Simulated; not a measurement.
# O8TaRb3, PBE: a self-consistent calculation at fixed positions

Program: an electronic-structure code (development build), plane waves with its own PAW datasets. The cell is strained, with displaced atoms. It was generated, and needn't be a real material.

## Input

Lengths are in Å, energies in eV and positions fractional. Keys for the starting density, mixing and convergence are left out.

```yaml
crystal:
  lattice:
    - [-3.428731, 3.357292, 3.896067]
    - [3.425807, -3.330075, 3.869698]
    - [3.598631, 3.499975, -3.872256]
  atoms:
    - { symbol: O, position: [0.332785, 0.361563, 0.264752] }
    - { symbol: O, position: [0.673175, 0.913386, 0.981876] }
    - { symbol: O, position: [0.05882, 0.065507, 0.719115] }
    - { symbol: O, position: [0.939102, 0.703229, 0.006159] }
    - { symbol: Ta, position: [0.001522, 0.011679, 0.989654] }
    - { symbol: Rb, position: [0.502787, 0.495104, 0.007506] }
    - { symbol: O, position: [0.286076, 0.260607, 0.420863] }
    - { symbol: O, position: [0.747226, 0.161071, 0.014919] }
    - { symbol: O, position: [0.819368, 0.811613, 0.564295] }
    - { symbol: O, position: [0.182055, 0.761943, 0.019301] }
    - { symbol: Rb, position: [0.761207, 0.259091, 0.529457] }
    - { symbol: Rb, position: [0.225004, 0.747759, 0.49007] }
kpoints:
  mp_grid: { grid: [4, 4, 4], shift: [0.0, 0.5, 0.5] }
magnetization:
  spin_polarized: false
scf:
  occupations: { method: fermi_dirac }
  lower_state_search: "off"
hamiltonian:
  pseudopotentials: { kind: paw }
  xc: pbe
basis:
  ecutwfc: 420
```

## Result

- Free energy: -24269.4720 eV per cell, -2022.4560 eV per atom (its zero depends on the PAW datasets)
- Energy extrapolated to zero smearing: -24269.4720 eV per cell
- Valence electrons: 88
- k-points at the start of the run: 32
- Spin: not polarised

Electrons near each atom are the smooth valence density's integral over a sphere (radii in Å: O 0.95, Ta 1.40, Rb 1.40). The spheres may overlap, only waves up to 11 Å⁻¹ are summed, and the values aren't ionic charges.

| Atom | Electrons |
|---|---|
| O 1 | 5.76 |
| O 2 | 5.84 |
| O 3 | 5.70 |
| O 4 | 5.85 |
| Ta 5 | 12.01 |
| Rb 6 | 7.53 |
| O 7 | 5.71 |
| O 8 | 5.81 |
| O 9 | 5.60 |
| O 10 | 5.74 |
| Rb 11 | 7.52 |
| Rb 12 | 7.53 |

Long-wave Fourier components of the smooth valence density, as the integral over the cell of the density times exp(-iG·r), in electrons:

| h k l | d, Å | Re | Im |
|---|---|---|---|
| 1 0 -1 | 5.209 | 14.0 | -1.08 |
| 0 1 0 | 5.204 | 12.1 | 1.22 |
| 1 0 0 | 5.155 | 12.7 | 0.30 |
| 0 1 -1 | 5.120 | 12.4 | -1.77 |
| 0 0 1 | 5.027 | 13.4 | -0.21 |
| 1 -1 0 | 4.787 | 15.9 | -0.28 |
| 1 1 -1 | 3.883 | 3.19 | -0.09 |
| 1 -1 -1 | 3.509 | 5.38 | 1.61 |
| 1 -1 1 | 3.425 | 4.14 | 1.95 |
| 1 1 0 | 3.079 | 15.1 | 14.8 |
| 1 1 -2 | 3.066 | 14.6 | 16.7 |
| 2 0 -1 | 3.024 | 11.6 | -14.2 |
| 0 2 -1 | 3.007 | 11.4 | -11.1 |
| 0 1 1 | 2.951 | 1.69 | 15.3 |

This state isn't known to be the ground state.
